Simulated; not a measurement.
# CrO3Bi, PBE +U: a self-consistent calculation at fixed positions

Program: an electronic-structure code (development build), plane waves with its own PAW datasets. The cell is a known structure type with other elements put in, at an estimated volume. It was generated, and needn't be a real material.

## Input

Lengths are in Å, energies in eV and positions fractional. Keys for the starting density, mixing and convergence are left out.

```yaml
crystal:
  lattice:
    - [3.88790264, 0.0, 0.0]
    - [0.0, 3.88790264, 0.0]
    - [0.0, 0.0, 3.88790264]
  atoms:
    - { symbol: Cr, position: [0.0, 0.0, 0.0], spin: -0.98 }
    - { symbol: O, position: [0.5, 0.0, 0.0], spin: 0.6 }
    - { symbol: O, position: [0.0, 0.5, 0.0], spin: 0.6 }
    - { symbol: O, position: [0.0, 0.0, 0.5], spin: 0.6 }
    - { symbol: Bi, position: [0.5, 0.5, 0.5], spin: 0.6 }
kpoints:
  mp_grid: { grid: [5, 5, 5], shift: [0.0, 0.0, 0.0] }
magnetization:
  spin_polarized: true
scf:
  occupations: { method: fermi_dirac, width: 0.0533 }
  lower_state_search: "off"
hamiltonian:
  pseudopotentials: { kind: paw }
  xc: pbe
  hubbard:
    projectors: all-electron-ortho-atomic
    sites: [{ species: Cr, l: d, u_eff: 3.55 }]
basis:
  ecutwfc: 420
```

## Result

- Free energy: -17474.0885 eV per cell, -3494.8177 eV per atom (its zero depends on the PAW datasets)
- Valence electrons: 47
- Spin: collinear
- Total spin moment of the cell: about -3.0 μB

Electrons near each atom are the smooth valence density's integral over a sphere (radii in Å: Cr 1.40, O 0.95, Bi 1.40). The spheres may overlap, only waves up to 11 Å⁻¹ are summed, and the values aren't ionic charges. The spin moments are the program's own, from other spheres that don't overlap.

| Atom | Electrons | Spin moment, μB |
|---|---|---|
| Cr 1 | 14.42 | -2.35 |
| O 2 | 5.69 | 0.00 |
| O 3 | 5.69 | 0.00 |
| O 4 | 5.69 | 0.00 |
| Bi 5 | 12.38 | -0.04 |

Eigenvalues of the Hubbard occupation matrices (spin up; spin down):

- Cr 1 3d: 0.10 0.10 0.10 0.24 0.24; 0.30 0.30 0.98 0.98 0.98

Long-wave Fourier components of the smooth valence density, as the integral over the cell of the density times exp(-iG·r), in electrons:

| h k l | d, Å | Re | Im |
|---|---|---|---|
| 0 0 1 | 3.888 | 6.04 | 0.00 |
| 0 1 0 | 3.888 | 6.04 | 0.00 |
| 1 0 0 | 3.888 | 6.04 | 0.00 |
| 0 1 1 | 2.749 | 11.6 | 0.00 |
| 0 1 -1 | 2.749 | 11.6 | 0.00 |
| 1 0 1 | 2.749 | 11.6 | 0.00 |
| 1 0 -1 | 2.749 | 11.6 | 0.00 |
| 1 1 0 | 2.749 | 11.6 | 0.00 |
| 1 -1 0 | 2.749 | 11.6 | 0.00 |
| 1 1 1 | 2.245 | -8.48 | 0.00 |
| 1 1 -1 | 2.245 | -8.48 | 0.00 |
| 1 -1 1 | 2.245 | -8.48 | 0.00 |
| 1 -1 -1 | 2.245 | -8.48 | 0.00 |
| 0 0 2 | 1.944 | 19.3 | 0.00 |

This state isn't known to be the ground state.
